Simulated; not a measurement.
# Te4In2Ag2, HSE06: a self-consistent calculation at fixed positions

Program: an electronic-structure code (development build), plane waves with its own PAW datasets. The cell matches entry 1509413 of the Crystallography Open Database, at 1.043 times its volume per atom.

## Input

Lengths are in Å, energies in eV and positions fractional. Keys for the starting density, mixing and convergence are left out.

```yaml
crystal:
  lattice:
    - [0.0, 6.496581, 0.0]
    - [6.496581, 0.0, 0.0]
    - [3.248291, 3.248291, -6.3688]
  atoms:
    - { symbol: Te, position: [0.375, 0.375, 0.75] }
    - { symbol: Te, position: [0.625, 0.125, 0.25] }
    - { symbol: Te, position: [0.875, 0.875, 0.75] }
    - { symbol: Te, position: [0.125, 0.625, 0.25] }
    - { symbol: In, position: [0.5, 0.5, 0.0] }
    - { symbol: In, position: [0.25, 0.75, 0.5] }
    - { symbol: Ag, position: [0.0, 0.0, 0.0] }
    - { symbol: Ag, position: [0.75, 0.25, 0.5] }
kpoints:
  mp_grid: { grid: [2, 2, 2], shift: [0, 0, 0] }
magnetization:
  spin_polarized: false
scf:
  occupations: { method: fermi_dirac }
hamiltonian:
  pseudopotentials: { kind: paw }
  xc: hse06
basis:
  ecutwfc: 420
```

## Result

The hybrid ran on the mesh above. Its free energy and density were then corrected to a 3×3×3 mesh, by adding the change that a PBE run showed between the two meshes.

- Free energy: -54331.7249 eV per cell, -6791.4656 eV per atom (its zero depends on the PAW datasets)
- Valence electrons: 128
- k-points at the start of the run: 4
- Spin: not polarised

Electrons near each atom are the smooth valence density's integral over a sphere (radii in Å: Te 1.40, In 1.40, Ag 1.40). The spheres may overlap, only waves up to 11 Å⁻¹ are summed, and the values aren't ionic charges.

| Atom | Electrons |
|---|---|
| Te 1 | 14.17 |
| Te 2 | 14.17 |
| Te 3 | 14.17 |
| Te 4 | 14.17 |
| In 5 | 11.43 |
| In 6 | 11.43 |
| Ag 7 | 18.06 |
| Ag 8 | 18.06 |

Long-wave Fourier components of the smooth valence density, as its integral over the cell times exp(-iG·r), in electrons:

| h k l | d, Å | Re | Im |
|---|---|---|---|
| 0 1 0 | 5.787 | 6.02 | -6.02 |
| 0 1 1 | 5.787 | 6.02 | 6.02 |
| 1 0 0 | 5.787 | 6.02 | 6.02 |
| 1 0 1 | 5.787 | 6.02 | -6.02 |
| 1 1 0 | 3.726 | 46.5 | 44.3 |
| 1 1 2 | 3.726 | 46.5 | -44.3 |
| 1 -1 1 | 3.726 | 46.5 | 44.3 |
| 1 -1 -1 | 3.726 | 46.5 | -44.3 |
| 0 1 -1 | 3.554 | 5.61 | 5.61 |
| 1 0 -1 | 3.554 | 5.61 | -5.61 |
| 0 1 2 | 3.554 | 5.61 | -5.61 |
| 1 0 2 | 3.554 | 5.61 | 5.61 |
| 0 2 1 | 3.248 | 2.65 | 0.00 |
| 2 0 1 | 3.248 | 2.65 | 0.00 |

This state isn't known to be the ground state.
